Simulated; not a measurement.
# Co2Sb2S2, HSE06: a self-consistent calculation at fixed positions

Program: an electronic-structure code (development build), plane waves with its own PAW datasets. The cell is strained, with displaced atoms. It was generated, and needn't be a real material.

## Input

Lengths are in Å, energies in eV and positions fractional. Keys for the starting density, mixing and convergence are left out.

```yaml
crystal:
  lattice:
    - [4.981082, 0.073275, 0.127488]
    - [0.087997, 5.8676, 0.077371]
    - [0.094393, 0.047702, 3.608887]
  atoms:
    - { symbol: Co, position: [0.300985, 0.993013, 0.974982] }
    - { symbol: Co, position: [0.690857, 0.516559, 0.469735] }
    - { symbol: Sb, position: [0.013306, 0.358128, 0.013251] }
    - { symbol: Sb, position: [0.948953, 0.864467, 0.493536] }
    - { symbol: S, position: [0.457268, 0.625125, 0.021468] }
    - { symbol: S, position: [0.53375, 0.144328, 0.459403] }
kpoints:
  mp_grid: { grid: [2, 2, 3], shift: [0, 0, 0] }
magnetization:
  spin_polarized: false
scf:
  occupations: { method: fermi_dirac }
hamiltonian:
  pseudopotentials: { kind: paw }
  xc: hse06
basis:
  ecutwfc: 420
```

## Result

The hybrid ran on the mesh above. Its free energy and density were then corrected to a 4×3×5 mesh, by adding the change that a PBE run showed between the two meshes.

- Free energy: -25031.8612 eV per cell, -4171.9769 eV per atom (its zero depends on the PAW datasets)
- Valence electrons: 76
- k-points at the start of the run: 8
- Spin: not polarised

Electrons near each atom are the smooth valence density's integral over a sphere (radii in Å: Co 1.39, Sb 1.40, S 1.32). The spheres may overlap, only waves up to 11 Å⁻¹ are summed, and the values aren't ionic charges.

| Atom | Electrons |
|---|---|
| Co 1 | 16.95 |
| Co 2 | 17.27 |
| Sb 3 | 13.11 |
| Sb 4 | 13.14 |
| S 5 | 5.53 |
| S 6 | 5.42 |

Long-wave Fourier components of the smooth valence density, as its integral over the cell times exp(-iG·r), in electrons:

| h k l | d, Å | Re | Im |
|---|---|---|---|
| 0 1 0 | 5.864 | 0.01 | 1.62 |
| 1 0 0 | 4.974 | 4.47 | 2.26 |
| 1 1 0 | 3.848 | -1.77 | -23.6 |
| 1 -1 0 | 3.741 | 3.61 | -21.3 |
| 0 0 1 | 3.604 | 0.12 | -3.02 |
| 0 1 1 | 3.106 | 9.66 | -6.12 |
| 0 1 -1 | 3.037 | 10.5 | -15.0 |
| 1 0 1 | 2.992 | 5.17 | -28.1 |
| 0 2 0 | 2.932 | 21.1 | 10.7 |
| 1 0 -1 | 2.850 | -3.21 | -27.4 |
| 1 1 1 | 2.708 | -12.4 | -16.9 |
| 1 -1 1 | 2.625 | -18.0 | 11.5 |
| 1 -1 -1 | 2.567 | -17.8 | 13.7 |
| 1 1 -1 | 2.560 | -11.6 | -14.3 |

This state isn't known to be the ground state.
